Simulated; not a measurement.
# Mn4W2Sn2Mg2Pt2Hf2Ge2, r2SCAN: a self-consistent calculation at fixed positions

Program: an electronic-structure code (development build), plane waves with its own PAW datasets. The cell is a stack of two films. It was generated, and needn't be a real material.

## Input

Lengths are in Å, energies in eV and positions fractional. Keys for the starting density, mixing and convergence are left out.

```yaml
crystal:
  lattice:
    - [4.548428, 0.04313, 0.038263]
    - [2.236863, -3.947357, 0.045386]
    - [0.132769, -0.105193, 16.081185]
  atoms:
    - { symbol: Mn, position: [0.241386, 0.881776, 0.141207] }
    - { symbol: Mn, position: [0.523003, 0.229989, 0.361731] }
    - { symbol: Mn, position: [0.549508, 0.237098, 0.036711] }
    - { symbol: Mn, position: [0.887736, 0.565655, 0.256671] }
    - { symbol: W, position: [0.899616, 0.564678, 0.09678] }
    - { symbol: W, position: [0.211279, 0.944632, 0.32167] }
    - { symbol: Sn, position: [0.548715, 0.277807, 0.209572] }
    - { symbol: Sn, position: [0.8622, 0.589693, 0.421345] }
    - { symbol: Mg, position: [0.225537, 0.558418, 0.58488] }
    - { symbol: Mg, position: [0.620326, 0.868292, 0.814269] }
    - { symbol: Pt, position: [0.89428, 0.245867, 0.524634] }
    - { symbol: Pt, position: [0.18391, 0.566938, 0.758923] }
    - { symbol: Hf, position: [0.592985, 0.885244, 0.640028] }
    - { symbol: Hf, position: [0.925828, 0.224463, 0.881633] }
    - { symbol: Ge, position: [0.854287, 0.223873, 0.698804] }
    - { symbol: Ge, position: [0.286028, 0.552259, 0.945388] }
kpoints:
  mp_grid: { grid: [5, 5, 2], shift: [0.5, 0.0, 0.5] }
magnetization:
  spin_polarized: false
scf:
  occupations: { method: gaussian, width: 0.0197 }
  lower_state_search: "off"
hamiltonian:
  pseudopotentials: { kind: paw }
  xc: r2scan
basis:
  ecutwfc: 500
```

## Result

- Free energy: -117476.5734 eV per cell, -7342.2858 eV per atom (its zero depends on the PAW datasets)
- Energy extrapolated to zero smearing: -117476.5719 eV per cell
- Valence electrons: 252
- k-points at the start of the run: 25
- Spin: not polarised

Electrons near each atom are the smooth valence density's integral over a sphere (radii in Å: Mn 1.40, W 1.40, Sn 1.40, Mg 1.40, Pt 1.40, Hf 1.40, Ge 1.40). The spheres may overlap, only waves up to 11 Å⁻¹ are summed, and the values aren't ionic charges.

| Atom | Electrons |
|---|---|
| Mn 1 | 14.42 |
| Mn 2 | 14.70 |
| Mn 3 | 14.84 |
| Mn 4 | 14.67 |
| W 5 | 12.16 |
| W 6 | 12.21 |
| Sn 7 | 12.48 |
| Sn 8 | 12.73 |
| Mg 9 | 9.26 |
| Mg 10 | 9.34 |
| Pt 11 | 17.22 |
| Pt 12 | 17.02 |
| Hf 13 | 24.03 |
| Hf 14 | 23.86 |
| Ge 15 | 13.11 |
| Ge 16 | 13.45 |

Long-wave Fourier components of the smooth valence density, as its integral over the cell times exp(-iG·r), in electrons:

| h k l | d, Å | Re | Im |
|---|---|---|---|
| 0 0 1 | 16.078 | 0.30 | 8.34 |
| 0 0 2 | 8.039 | -19.7 | -6.38 |
| 0 0 3 | 5.359 | 8.88 | 9.78 |
| 0 0 4 | 4.020 | -25.4 | -1.65 |
| 1 0 0 | 3.978 | 10.1 | 20.1 |
| 0 1 0 | 3.968 | -13.9 | -21.7 |
| 1 1 0 | 3.913 | 1.00 | 3.24 |
| 1 0 1 | 3.869 | -7.60 | -7.17 |
| 0 1 1 | 3.865 | -8.68 | -0.96 |
| 1 0 -1 | 3.855 | 7.19 | -24.9 |
| 0 1 -1 | 3.841 | -7.45 | -13.8 |
| 1 1 1 | 3.821 | 19.4 | 12.4 |
| 1 1 -1 | 3.784 | 18.3 | 5.60 |
| 0 1 2 | 3.577 | 14.1 | -26.9 |

This state isn't known to be the ground state.
